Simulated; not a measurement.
# Cu4S6Sn2, a composed functional: a self-consistent calculation at fixed positions

Program: an electronic-structure code (development build), plane waves with its own PAW datasets. The cell is a slab in vacuum. It was generated, and needn't be a real material.

## Input

Lengths are in Å, energies in eV and positions fractional. Keys for the starting density, mixing and convergence are left out.

```yaml
crystal:
  lattice:
    - [6.617538, 0.0, 0.0]
    - [2.074915, 6.233803, 0.0]
    - [0.0, 0.0, 21.25893922]
  atoms:
    - { symbol: Cu, position: [0.508718, 0.469532, 0.49630974] }
    - { symbol: Cu, position: [0.045816, 0.950378, 0.50777233] }
    - { symbol: Cu, position: [0.027034, 0.493887, 0.41228175] }
    - { symbol: Cu, position: [0.515751, 0.974792, 0.59333229] }
    - { symbol: S, position: [0.90577, 0.855129, 0.3998318] }
    - { symbol: S, position: [0.458843, 0.340956, 0.6001682] }
    - { symbol: S, position: [0.366357, 0.846033, 0.50410737] }
    - { symbol: S, position: [0.877406, 0.346291, 0.50172259] }
    - { symbol: S, position: [0.858154, 0.886987, 0.58629392] }
    - { symbol: S, position: [0.383093, 0.357105, 0.43272795] }
    - { symbol: Sn, position: [0.003995, 0.496478, 0.59015045] }
    - { symbol: Sn, position: [0.51086, 0.006173, 0.42271212] }
kpoints:
  mp_grid: { grid: [3, 3, 1], shift: [0.0, 0.0, 0.0] }
magnetization:
  spin_polarized: false
scf:
  occupations: { method: fermi_dirac, width: 0.0381 }
  lower_state_search: "off"
hamiltonian:
  pseudopotentials: { kind: paw }
  xc: { exchange: { b88: 0.23, slater: 0.77 }, correlation: lda }
efield:
  axis: 3
  dipole_correction: true
basis:
  ecutwfc: 420
```

## Result

- Free energy: -43473.1719 eV per cell, -3622.7643 eV per atom (its zero depends on the PAW datasets)
- Energy extrapolated to zero smearing: -43473.1606 eV per cell
- Valence electrons: 140
- k-points at the start of the run: 5
- Spin: not polarised

Electrons near each atom are the smooth valence density's integral over a sphere (radii in Å: Cu 1.40, S 1.32, Sn 1.40). The spheres may overlap, only waves up to 11 Å⁻¹ are summed, and the values aren't ionic charges.

| Atom | Electrons |
|---|---|
| Cu 1 | 19.22 |
| Cu 2 | 18.90 |
| Cu 3 | 18.45 |
| Cu 4 | 18.55 |
| S 5 | 5.20 |
| S 6 | 5.14 |
| S 7 | 5.62 |
| S 8 | 5.35 |
| S 9 | 5.43 |
| S 10 | 6.01 |
| Sn 11 | 12.18 |
| Sn 12 | 12.43 |

Long-wave Fourier components of the smooth valence density, as its integral over the cell times exp(-iG·r), in electrons:

| h k l | d, Å | Re | Im |
|---|---|---|---|
| 0 0 1 | 21.259 | -125 | 2.86 |
| 0 0 2 | 10.630 | 86.5 | -3.74 |
| 0 0 3 | 7.086 | -39.0 | 1.90 |
| 1 0 0 | 6.279 | -1.80 | -2.91 |
| 0 1 0 | 6.234 | 0.26 | 2.51 |
| 1 0 1 | 6.022 | -0.67 | -4.52 |
| 1 0 -1 | 6.022 | 4.51 | 11.3 |
| 0 1 1 | 5.982 | -0.88 | 5.90 |
| 0 1 -1 | 5.982 | 0.71 | -10.2 |
| 1 0 2 | 5.406 | 2.37 | 7.40 |
| 1 0 -2 | 5.406 | -6.72 | -16.3 |
| 0 1 2 | 5.377 | 1.76 | -12.8 |
| 0 1 -2 | 5.377 | -2.48 | 15.4 |
| 1 1 0 | 5.348 | -19.3 | 14.8 |

This state isn't known to be the ground state.
